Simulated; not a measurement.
# AuCd, a composed functional: a self-consistent calculation at fixed positions

Program: an electronic-structure code (development build), plane waves with its own PAW datasets. The cell matches entry 9008803 of the Crystallography Open Database, at 0.988 times its volume per atom.

## Input

Lengths are in Å, energies in eV and positions fractional. Keys for the starting density, mixing and convergence are left out.

```yaml
crystal:
  lattice:
    - [3.32635, 0.0, 0.0]
    - [0.0, 3.32635, 0.0]
    - [0.0, 0.0, 3.32635]
  atoms:
    - { symbol: Au, position: [0.0, 0.0, 0.0] }
    - { symbol: Cd, position: [0.5, 0.5, 0.5] }
kpoints:
  mp_grid: { grid: [4, 4, 4], shift: [0, 0, 0] }
magnetization:
  spin_polarized: false
scf:
  occupations: { method: gaussian, width: 0.2689 }
hamiltonian:
  pseudopotentials: { kind: paw }
  xc:
    exchange: pbe
    correlation: pbe
    exx: { coeff: 0.187, omega: 0.255 }
basis:
  ecutwfc: 420
```

## Result

The hybrid ran on the mesh above. Its free energy and density were then corrected to a 5×5×5 mesh, by adding the change that a PBE run showed between the two meshes.

- Free energy: -21409.0482 eV per cell, -10704.5241 eV per atom (its zero depends on the PAW datasets)
- Valence electrons: 39
- k-points at the start of the run: 10
- Spin: not polarised

Electrons near each atom are the smooth valence density's integral over a sphere (radii in Å: Au 1.40, Cd 1.40). The spheres may overlap, only waves up to 11 Å⁻¹ are summed, and the values aren't ionic charges.

| Atom | Electrons |
|---|---|
| Au 1 | 17.85 |
| Cd 2 | 18.80 |

Long-wave Fourier components of the smooth valence density, as its integral over the cell times exp(-iG·r), in electrons:

| h k l | d, Å | Re | Im |
|---|---|---|---|
| 0 0 1 | 3.326 | -1.59 | 0.00 |
| 0 1 0 | 3.326 | -1.59 | 0.00 |
| 1 0 0 | 3.326 | -1.59 | 0.00 |
| 0 1 1 | 2.352 | 20.0 | 0.00 |
| 0 1 -1 | 2.352 | 20.0 | 0.00 |
| 1 0 1 | 2.352 | 20.0 | 0.00 |
| 1 0 -1 | 2.352 | 20.0 | 0.00 |
| 1 1 0 | 2.352 | 20.0 | 0.00 |
| 1 -1 0 | 2.352 | 20.0 | 0.00 |
| 1 1 1 | 1.921 | -2.23 | 0.00 |
| 1 1 -1 | 1.921 | -2.23 | 0.00 |
| 1 -1 1 | 1.921 | -2.23 | 0.00 |
| 1 -1 -1 | 1.921 | -2.23 | 0.00 |
| 0 0 2 | 1.663 | 12.0 | 0.00 |

This state isn't known to be the ground state.
